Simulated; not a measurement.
# V3GeO7, a composed functional: a self-consistent calculation at fixed positions

Program: an electronic-structure code (development build), plane waves with its own PAW datasets. The cell is a known structure type with other elements put in, at an estimated volume. It was generated, and needn't be a real material.

## Input

Lengths are in Å, energies in eV and positions fractional. Keys for the starting density, mixing and convergence are left out.

```yaml
crystal:
  lattice:
    - [3.80920596, 2.19924223, 2.16651796]
    - [-3.80920596, 2.19924223, 2.16651796]
    - [0.0, -4.39849449, 2.16651796]
  atoms:
    - { symbol: V, position: [0.54154, 0.15132, 0.54154] }
    - { symbol: V, position: [0.54154, 0.54154, 0.15132] }
    - { symbol: V, position: [0.15132, 0.54154, 0.54154] }
    - { symbol: Ge, position: [0.0, 0.0, 0.0] }
    - { symbol: O, position: [0.234, 0.234, 0.234] }
    - { symbol: O, position: [0.3898, 0.7683, 0.3898] }
    - { symbol: O, position: [0.3898, 0.3898, 0.7683] }
    - { symbol: O, position: [0.7683, 0.3898, 0.3898] }
    - { symbol: O, position: [0.8332, 0.1523, 0.8332] }
    - { symbol: O, position: [0.8332, 0.8332, 0.1523] }
    - { symbol: O, position: [0.1523, 0.8332, 0.8332] }
kpoints:
  mp_grid: { grid: [4, 4, 4], shift: [0.5, 0.5, 0.5] }
magnetization:
  spin_polarized: false
scf:
  occupations: { method: fermi_dirac }
  lower_state_search: "off"
hamiltonian:
  pseudopotentials: { kind: paw }
  xc: { exchange: { rpw86: 0.35, rpbe: 0.65 }, correlation: pbe }
basis:
  ecutwfc: 420
```

## Result

- Free energy: -17066.5025 eV per cell, -1551.5002 eV per atom (its zero depends on the PAW datasets)
- Energy extrapolated to zero smearing: -17066.3463 eV per cell
- Valence electrons: 95
- k-points at the start of the run: 10
- Spin: not polarised

Electrons near each atom are the smooth valence density's integral over a sphere (radii in Å: V 1.40, Ge 1.40, O 0.95). The spheres may overlap, only waves up to 11 Å⁻¹ are summed, and the values aren't ionic charges.

| Atom | Electrons |
|---|---|
| V 1 | 13.92 |
| V 2 | 13.92 |
| V 3 | 13.92 |
| Ge 4 | 20.16 |
| O 5 | 6.15 |
| O 6 | 5.91 |
| O 7 | 5.91 |
| O 8 | 5.91 |
| O 9 | 6.20 |
| O 10 | 6.20 |
| O 11 | 6.20 |

Long-wave Fourier components of the smooth valence density, as its integral over the cell times exp(-iG·r), in electrons:

| h k l | d, Å | Re | Im |
|---|---|---|---|
| 0 0 1 | 4.630 | -1.10 | -5.04 |
| 1 0 0 | 4.630 | -1.10 | -5.04 |
| 0 1 0 | 4.630 | -1.10 | -5.04 |
| 1 0 -1 | 3.809 | 9.18 | 0.00 |
| 0 1 -1 | 3.809 | 9.18 | 0.00 |
| 1 -1 0 | 3.809 | 9.18 | 0.00 |
| 1 1 -1 | 2.942 | 32.9 | -12.9 |
| 1 -1 1 | 2.942 | 32.9 | -12.9 |
| 1 -1 -1 | 2.942 | 32.9 | 12.9 |
| 0 1 1 | 2.915 | 18.7 | 11.9 |
| 1 0 1 | 2.915 | 18.7 | 11.9 |
| 1 1 0 | 2.915 | 18.7 | 11.9 |
| 0 1 -2 | 2.328 | 6.16 | -4.93 |
| 1 0 -2 | 2.328 | 6.16 | -4.93 |

This state isn't known to be the ground state.
